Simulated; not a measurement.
# Cu2O4Ga2, r2SCAN: a self-consistent calculation at fixed positions

Program: an electronic-structure code (development build), plane waves with its own PAW datasets. The cell is strained, with displaced atoms. It was generated, and needn't be a real material.

## Input

Lengths are in Å, energies in eV and positions fractional. Keys for the starting density, mixing and convergence are left out.

```yaml
crystal:
  lattice:
    - [1.444768, 2.558619, -0.012483]
    - [-1.432853, 2.55174, -0.003365]
    - [-0.034645, -0.034766, 10.979605]
  atoms:
    - { symbol: Cu, position: [0.357142, 0.381839, 0.261377] }
    - { symbol: Cu, position: [0.657165, 0.673788, 0.742134] }
    - { symbol: O, position: [0.362642, 0.311061, 0.092515] }
    - { symbol: O, position: [0.680553, 0.643317, 0.574007] }
    - { symbol: O, position: [0.351062, 0.296177, 0.404681] }
    - { symbol: O, position: [0.691753, 0.671633, 0.91377] }
    - { symbol: Ga, position: [0.988716, 0.053849, 0.006149] }
    - { symbol: Ga, position: [0.902658, 0.059889, 0.488162] }
kpoints:
  mp_grid: { grid: [7, 7, 2], shift: [0.5, 0.0, 0.5] }
magnetization:
  spin_polarized: false
scf:
  occupations: { method: gaussian, width: 0.0108 }
  lower_state_search: "off"
hamiltonian:
  pseudopotentials: { kind: paw }
  xc: r2scan
basis:
  ecutwfc: 500
```

## Result

- Free energy: -23116.6786 eV per cell, -2889.5848 eV per atom (its zero depends on the PAW datasets)
- Energy extrapolated to zero smearing: -23116.6786 eV per cell
- Valence electrons: 88
- k-points at the start of the run: 49
- Spin: not polarised

Electrons near each atom are the smooth valence density's integral over a sphere (radii in Å: Cu 1.40, O 0.95, Ga 1.40). The spheres may overlap, only waves up to 11 Å⁻¹ are summed, and the values aren't ionic charges.

| Atom | Electrons |
|---|---|
| Cu 1 | 19.85 |
| Cu 2 | 18.89 |
| O 3 | 5.88 |
| O 4 | 5.92 |
| O 5 | 6.15 |
| O 6 | 5.84 |
| Ga 7 | 13.41 |
| Ga 8 | 14.07 |

Long-wave Fourier components of the smooth valence density, as the integral over the cell of the density times exp(-iG·r), in electrons:

| h k l | d, Å | Re | Im |
|---|---|---|---|
| 0 0 1 | 10.979 | -2.35 | -2.25 |
| 0 0 2 | 5.490 | -1.89 | 2.09 |
| 0 0 3 | 3.660 | 4.97 | -3.35 |
| 0 0 4 | 2.745 | 34.3 | -0.78 |
| 1 1 0 | 2.555 | -0.21 | 1.57 |
| 1 0 0 | 2.512 | -8.79 | 7.04 |
| 0 1 0 | 2.502 | -7.53 | -3.78 |
| 1 1 -1 | 2.492 | -31.4 | 2.68 |
| 1 1 1 | 2.485 | 31.6 | -9.66 |
| 1 0 -1 | 2.454 | 30.0 | -5.16 |
| 1 0 1 | 2.445 | -25.0 | -2.37 |
| 0 1 1 | 2.441 | -26.4 | 2.72 |
| 0 1 -1 | 2.438 | 29.2 | -1.49 |
| 1 1 -2 | 2.322 | 21.7 | -2.37 |

This state isn't known to be the ground state.
